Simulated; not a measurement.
# Pb4Br4Pd6, r2SCAN +U: a self-consistent calculation at fixed positions

Program: an electronic-structure code (development build), plane waves with its own PAW datasets. The cell is a known structure type with other elements put in, at an estimated volume. It was generated, and needn't be a real material.

## Input

Lengths are in Å, energies in eV and positions fractional. Keys for the starting density, mixing and convergence are left out.

```yaml
crystal:
  lattice:
    - [8.465128, 0.0, 0.0]
    - [0.0, 5.845654, 0.0]
    - [0.0, 0.0, 6.21895]
  atoms:
    - { symbol: Pb, position: [0.25, 0.75, 0.8069] }
    - { symbol: Pb, position: [0.75, 0.25, 0.1931] }
    - { symbol: Pb, position: [0.25, 0.25, 0.2571] }
    - { symbol: Pb, position: [0.75, 0.75, 0.7429] }
    - { symbol: Br, position: [0.9558, 0.25, 0.6656] }
    - { symbol: Br, position: [0.5442, 0.25, 0.6656] }
    - { symbol: Br, position: [0.4558, 0.75, 0.3344] }
    - { symbol: Br, position: [0.0442, 0.75, 0.3344] }
    - { symbol: Pd, position: [0.25, 0.25, 0.7826] }
    - { symbol: Pd, position: [0.75, 0.75, 0.2174] }
    - { symbol: Pd, position: [0.0, 0.0, 0.0] }
    - { symbol: Pd, position: [0.5, 0.5, 0.0] }
    - { symbol: Pd, position: [0.5, 0.0, 0.0] }
    - { symbol: Pd, position: [0.0, 0.5, 0.0] }
kpoints:
  mp_grid: { grid: [2, 3, 3], shift: [0.0, 0.5, 0.5] }
magnetization:
  spin_polarized: false
scf:
  occupations: { method: fermi_dirac }
  lower_state_search: "off"
hamiltonian:
  pseudopotentials: { kind: paw }
  xc: r2scan
  hubbard:
    projectors: all-electron-ortho-atomic
    sites: [{ species: Pd, l: d, u: 4.66, j: 0.8 }]
basis:
  ecutwfc: 500
```

## Result

- Free energy: -100767.5348 eV per cell, -7197.6811 eV per atom (its zero depends on the PAW datasets)
- Energy extrapolated to zero smearing: -100767.4368 eV per cell
- Valence electrons: 192
- k-points at the start of the run: 8
- Spin: not polarised

Electrons near each atom are the smooth valence density's integral over a sphere (radii in Å: Pb 1.40, Br 1.40, Pd 1.40). The spheres may overlap, only waves up to 11 Å⁻¹ are summed, and the values aren't ionic charges.

| Atom | Electrons |
|---|---|
| Pb 1 | 11.99 |
| Pb 2 | 11.99 |
| Pb 3 | 11.87 |
| Pb 4 | 11.87 |
| Br 5 | 6.16 |
| Br 6 | 6.16 |
| Br 7 | 6.16 |
| Br 8 | 6.16 |
| Pd 9 | 17.39 |
| Pd 10 | 17.39 |
| Pd 11 | 17.45 |
| Pd 12 | 17.45 |
| Pd 13 | 17.45 |
| Pd 14 | 17.45 |

Eigenvalues of the Hubbard occupation matrices (for one spin):

- Pd 9 4d: 0.92 0.95 0.97 0.97 0.98
- Pd 10 4d: 0.92 0.95 0.97 0.97 0.98
- Pd 11 4d: 0.88 0.94 0.97 0.99 0.99
- Pd 12 4d: 0.88 0.94 0.97 0.99 0.99
- Pd 13 4d: 0.88 0.94 0.97 0.99 0.99
- Pd 14 4d: 0.88 0.94 0.97 0.99 0.99

Long-wave Fourier components of the smooth valence density, as its integral over the cell times exp(-iG·r), in electrons:

| h k l | d, Å | Re | Im |
|---|---|---|---|
| 0 0 1 | 6.219 | 67.0 | 0.00 |
| 1 0 1 | 5.012 | 24.0 | 0.00 |
| 1 0 -1 | 5.012 | -24.0 | 0.00 |
| 1 1 0 | 4.810 | -24.9 | 0.00 |
| 1 -1 0 | 4.810 | 24.9 | 0.00 |
| 0 1 1 | 4.259 | 5.45 | 0.00 |
| 0 1 -1 | 4.259 | -5.45 | 0.00 |
| 2 0 0 | 4.233 | 4.48 | 0.00 |
| 1 1 1 | 3.805 | -0.63 | 0.00 |
| 1 1 -1 | 3.805 | -0.63 | 0.00 |
| 1 -1 1 | 3.805 | 0.63 | 0.00 |
| 1 -1 -1 | 3.805 | 0.63 | 0.00 |
| 2 0 1 | 3.499 | 35.4 | 0.00 |
| 2 0 -1 | 3.499 | 35.4 | 0.00 |

This state isn't known to be the ground state.
